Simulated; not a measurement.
# Si2Ag2, PBE: a self-consistent calculation at fixed positions

Program: an electronic-structure code (development build), plane waves with its own PAW datasets. The cell is a crystal's, with a point defect. It was generated, and needn't be a real material.

## Input

Lengths are in Å, energies in eV and positions fractional. Keys for the starting density, mixing and convergence are left out.

```yaml
crystal:
  lattice:
    - [0.043213, 4.224932, -0.018359]
    - [4.18684, 0.043213, -0.047948]
    - [2.175872, 2.15737, -5.377042]
  atoms:
    - { symbol: Si, position: [0.386915, 0.363824, 0.249227] }
    - { symbol: Si, position: [0.623591, 0.616234, 0.764725] }
    - { symbol: Ag, position: [0.740837, 0.230571, 0.512365] }
    - { symbol: Ag, position: [0.258019, 0.761937, 0.490604] }
kpoints:
  mp_grid: { grid: [5, 5, 4], shift: [0.0, 0.5, 0.0] }
magnetization:
  spin_polarized: false
scf:
  occupations: { method: fermi_dirac }
  lower_state_search: "off"
hamiltonian:
  pseudopotentials: { kind: paw }
  xc: pbe
basis:
  ecutwfc: 420
```

## Result

- Free energy: -16450.4630 eV per cell, -4112.6157 eV per atom (its zero depends on the PAW datasets)
- Energy extrapolated to zero smearing: -16450.4243 eV per cell
- Valence electrons: 46
- k-points at the start of the run: 51
- Spin: not polarised

Electrons near each atom are the smooth valence density's integral over a sphere (radii in Å: Si 1.40, Ag 1.40). The spheres may overlap, only waves up to 11 Å⁻¹ are summed, and the values aren't ionic charges.

| Atom | Electrons |
|---|---|
| Si 1 | 3.30 |
| Si 2 | 3.23 |
| Ag 3 | 18.26 |
| Ag 4 | 18.27 |

Long-wave Fourier components of the smooth valence density, as its integral over the cell times exp(-iG·r), in electrons:

| h k l | d, Å | Re | Im |
|---|---|---|---|
| 0 0 1 | 5.343 | -32.6 | 0.29 |
| 1 0 1 | 3.940 | -3.01 | 0.20 |
| 0 1 1 | 3.928 | -3.60 | -0.06 |
| 1 0 0 | 3.917 | -4.25 | 0.08 |
| 0 1 0 | 3.867 | 0.43 | -0.09 |
| 1 1 1 | 3.004 | -23.0 | -0.48 |
| 1 -1 0 | 2.943 | -22.8 | 0.30 |
| 0 1 2 | 2.743 | 0.08 | -0.02 |
| 1 0 2 | 2.734 | 2.94 | -0.15 |
| 1 0 -1 | 2.712 | 3.79 | 0.04 |
| 0 1 -1 | 2.683 | -2.90 | -0.03 |
| 0 0 2 | 2.671 | 21.4 | -0.31 |
| 1 1 2 | 2.644 | 22.8 | 0.19 |
| 1 1 0 | 2.594 | 22.1 | 0.60 |

This state isn't known to be the ground state.
